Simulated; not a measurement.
# O, PBE: a self-consistent calculation at fixed positions

Program: an electronic-structure code (development build), plane waves with its own PAW datasets. The system is an isolated atom, molecule or cluster in a periodic box.

## Input

Lengths are in Å, energies in eV and positions fractional. Keys for the starting density, mixing and convergence are left out.

```yaml
crystal:
  lattice:
    - [11.092783, 0.0, 0.0]
    - [0.0, 9.67029, 0.0]
    - [0.0, 0.0, 10.678265]
  atoms:
    - { symbol: O, position: [0.659168, 0.278296, 0.950299] }
kpoints:
  mp_grid: { grid: [1, 1, 1], shift: [0.0, 0.0, 0.0] }
magnetization:
  spin_polarized: false
scf:
  occupations: { method: fermi_dirac, width: 0.0401 }
  lower_state_search: "off"
hamiltonian:
  pseudopotentials: { kind: paw }
  xc: pbe
basis:
  ecutwfc: 420
```

## Result

- Free energy: -560.1107 eV per cell, -560.1107 eV per atom (its zero depends on the PAW datasets)
- Energy extrapolated to zero smearing: -560.0341 eV per cell
- Valence electrons: 6
- k-points at the start of the run: 1
- Spin: not polarised

Electrons near each atom are the smooth valence density's integral over a sphere (radii in Å: O 0.95). The spheres may overlap, only waves up to 11 Å⁻¹ are summed, and the values aren't ionic charges.

| Atom | Electrons |
|---|---|
| O 1 | 5.00 |

Long-wave Fourier components of the smooth valence density, as its integral over the cell times exp(-iG·r), in electrons:

| h k l | d, Å | Re | Im |
|---|---|---|---|
| 1 0 0 | 11.093 | -3.15 | 4.91 |
| 0 0 1 | 10.678 | 5.53 | 1.79 |
| 0 1 0 | 9.670 | -1.02 | -5.69 |
| 1 0 1 | 7.693 | -4.37 | 3.59 |
| 1 0 -1 | 7.693 | -1.44 | 5.46 |
| 1 1 0 | 7.289 | 5.18 | 2.15 |
| 1 -1 0 | 7.289 | -4.11 | -3.82 |
| 0 1 1 | 7.168 | 0.75 | -5.55 |
| 0 1 -1 | 7.168 | -2.64 | -4.94 |
| 1 1 1 | 6.020 | 4.15 | 3.53 |
| 1 1 -1 | 6.020 | 5.43 | 0.44 |
| 1 -1 1 | 6.020 | -2.66 | -4.75 |
| 1 -1 -1 | 6.020 | -4.94 | -2.30 |
| 2 0 0 | 5.546 | -2.23 | -4.87 |

This state isn't known to be the ground state.
